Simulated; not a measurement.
# Ca2H2Cl2, a composed functional: a self-consistent calculation at fixed positions

Program: an electronic-structure code (development build), plane waves with its own PAW datasets. The cell is a known structure type with other elements put in, at an estimated volume. It was generated, and needn't be a real material.

## Input

Lengths are in Å, energies in eV and positions fractional. Keys for the starting density, mixing and convergence are left out.

```yaml
crystal:
  lattice:
    - [3.76613, 0.0, 0.0]
    - [0.0, 3.76613, 0.0]
    - [0.0, 0.0, 7.722616]
  atoms:
    - { symbol: Ca, position: [0.0, 0.5, 0.14] }
    - { symbol: Ca, position: [0.5, 0.0, 0.86] }
    - { symbol: H, position: [0.0, 0.0, 0.0] }
    - { symbol: H, position: [0.5, 0.5, 0.0] }
    - { symbol: Cl, position: [0.0, 0.5, 0.67] }
    - { symbol: Cl, position: [0.5, 0.0, 0.33] }
kpoints:
  mp_grid: { grid: [5, 5, 3], shift: [0.0, 0.0, 0.0] }
magnetization:
  spin_polarized: false
scf:
  occupations: { method: fermi_dirac, width: 0.0131 }
  lower_state_search: "off"
hamiltonian:
  pseudopotentials: { kind: paw }
  xc: { exchange: { b88: 0.25, pbe: 0.75 }, correlation: vwn5 }
basis:
  ecutwfc: 420
```

## Result

- Free energy: -5918.6843 eV per cell, -986.4474 eV per atom (its zero depends on the PAW datasets)
- Energy extrapolated to zero smearing: -5918.6843 eV per cell
- Valence electrons: 36
- k-points at the start of the run: 12
- Spin: not polarised

Electrons near each atom are the smooth valence density's integral over a sphere (radii in Å: Ca 1.40, H 0.66, Cl 1.28). The spheres may overlap, only waves up to 11 Å⁻¹ are summed, and the values aren't ionic charges.

| Atom | Electrons |
|---|---|
| Ca 1 | 8.46 |
| Ca 2 | 8.46 |
| H 3 | 0.75 |
| H 4 | 0.75 |
| Cl 5 | 6.23 |
| Cl 6 | 6.23 |

Long-wave Fourier components of the smooth valence density, as its integral over the cell times exp(-iG·r), in electrons:

| h k l | d, Å | Re | Im |
|---|---|---|---|
| 0 0 1 | 7.723 | 7.06 | 0.00 |
| 0 0 2 | 3.861 | -5.63 | 0.00 |
| 0 1 1 | 3.385 | 0.00 | 2.12 |
| 0 1 -1 | 3.385 | 0.00 | -2.12 |
| 1 0 1 | 3.385 | 0.00 | -2.12 |
| 1 0 -1 | 3.385 | 0.00 | 2.12 |
| 0 1 2 | 2.696 | 0.00 | 15.2 |
| 0 1 -2 | 2.696 | 0.00 | -15.2 |
| 1 0 2 | 2.696 | 0.00 | -15.2 |
| 1 0 -2 | 2.696 | 0.00 | 15.2 |
| 1 1 0 | 2.663 | -14.4 | 0.00 |
| 1 -1 0 | 2.663 | -14.4 | 0.00 |
| 0 0 3 | 2.574 | -1.72 | 0.00 |
| 1 1 1 | 2.518 | -2.16 | 0.00 |

This state isn't known to be the ground state.
